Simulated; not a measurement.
# Na4S2O8, a composed functional: a self-consistent calculation at fixed positions

Program: an electronic-structure code (development build), plane waves with its own PAW datasets. The cell matches entry 9004092 of the Crystallography Open Database, at 1.027 times its volume per atom.

## Input

Lengths are in Å, energies in eV and positions fractional. Keys for the starting density, mixing and convergence are left out.

```yaml
crystal:
  lattice:
    - [0.0, 6.20559073, 2.96003954]
    - [4.95811667, 0.0, 2.96003954]
    - [4.95811667, 6.20559073, 0.0]
  atoms:
    - { symbol: Na, position: [0.8084, 0.4416, 0.4416] }
    - { symbol: Na, position: [0.4416, 0.8084, 0.8084] }
    - { symbol: Na, position: [0.1916, 0.5584, 0.5584] }
    - { symbol: Na, position: [0.5584, 0.1916, 0.1916] }
    - { symbol: S, position: [0.125, 0.125, 0.125] }
    - { symbol: S, position: [0.875, 0.875, 0.875] }
    - { symbol: O, position: [0.8227, 0.1359, 0.2917] }
    - { symbol: O, position: [0.1359, 0.8227, 0.2497] }
    - { symbol: O, position: [0.2497, 0.2917, 0.1359] }
    - { symbol: O, position: [0.2917, 0.2497, 0.8227] }
    - { symbol: O, position: [0.1773, 0.8641, 0.7083] }
    - { symbol: O, position: [0.8641, 0.1773, 0.7503] }
    - { symbol: O, position: [0.7503, 0.7083, 0.8641] }
    - { symbol: O, position: [0.7083, 0.7503, 0.1773] }
kpoints:
  mp_grid: { grid: [4, 4, 4], shift: [0.0, 0.5, 0.5] }
magnetization:
  spin_polarized: false
scf:
  occupations: { method: fermi_dirac }
  lower_state_search: "off"
hamiltonian:
  pseudopotentials: { kind: paw }
  xc:
    exchange: { pbe: { weight: 1.0, kappa: 1.185, mu: 0.1985 } }
    correlation: lda
basis:
  ecutwfc: 420
```

## Result

- Free energy: -12423.2070 eV per cell, -887.3719 eV per atom (its zero depends on the PAW datasets)
- Energy extrapolated to zero smearing: -12423.2070 eV per cell
- Valence electrons: 96
- k-points at the start of the run: 15
- Spin: not polarised

Electrons near each atom are the smooth valence density's integral over a sphere (radii in Å: Na 1.40, S 1.32, O 0.95). The spheres may overlap, only waves up to 11 Å⁻¹ are summed, and the values aren't ionic charges.

| Atom | Electrons |
|---|---|
| Na 1 | 8.31 |
| Na 2 | 8.31 |
| Na 3 | 8.31 |
| Na 4 | 8.31 |
| S 5 | 9.91 |
| S 6 | 9.91 |
| O 7 | 5.96 |
| O 8 | 5.96 |
| O 9 | 5.96 |
| O 10 | 5.96 |
| O 11 | 5.96 |
| O 12 | 5.96 |
| O 13 | 5.96 |
| O 14 | 5.96 |

Long-wave Fourier components of the smooth valence density, as its integral over the cell times exp(-iG·r), in electrons:

| h k l | d, Å | Re | Im |
|---|---|---|---|
| 1 1 1 | 4.704 | -5.79 | 0.00 |
| 0 0 1 | 4.704 | 5.79 | 0.00 |
| 0 1 0 | 4.704 | 5.79 | 0.00 |
| 1 0 0 | 4.704 | 5.79 | 0.00 |
| 1 1 2 | 3.874 | 1.30 | 0.00 |
| 1 -1 0 | 3.874 | -1.30 | 0.00 |
| 1 -1 1 | 3.209 | 10.4 | 0.00 |
| 2 0 1 | 3.209 | -10.4 | 0.00 |
| 2 1 2 | 3.209 | -10.4 | 0.00 |
| 1 0 2 | 3.209 | -10.4 | 0.00 |
| 2 0 2 | 3.103 | -26.7 | 0.00 |
| 0 2 1 | 2.811 | -26.8 | 0.00 |
| 1 2 2 | 2.811 | -26.8 | 0.00 |
| 1 -1 -1 | 2.811 | 26.8 | 0.00 |

This state isn't known to be the ground state.
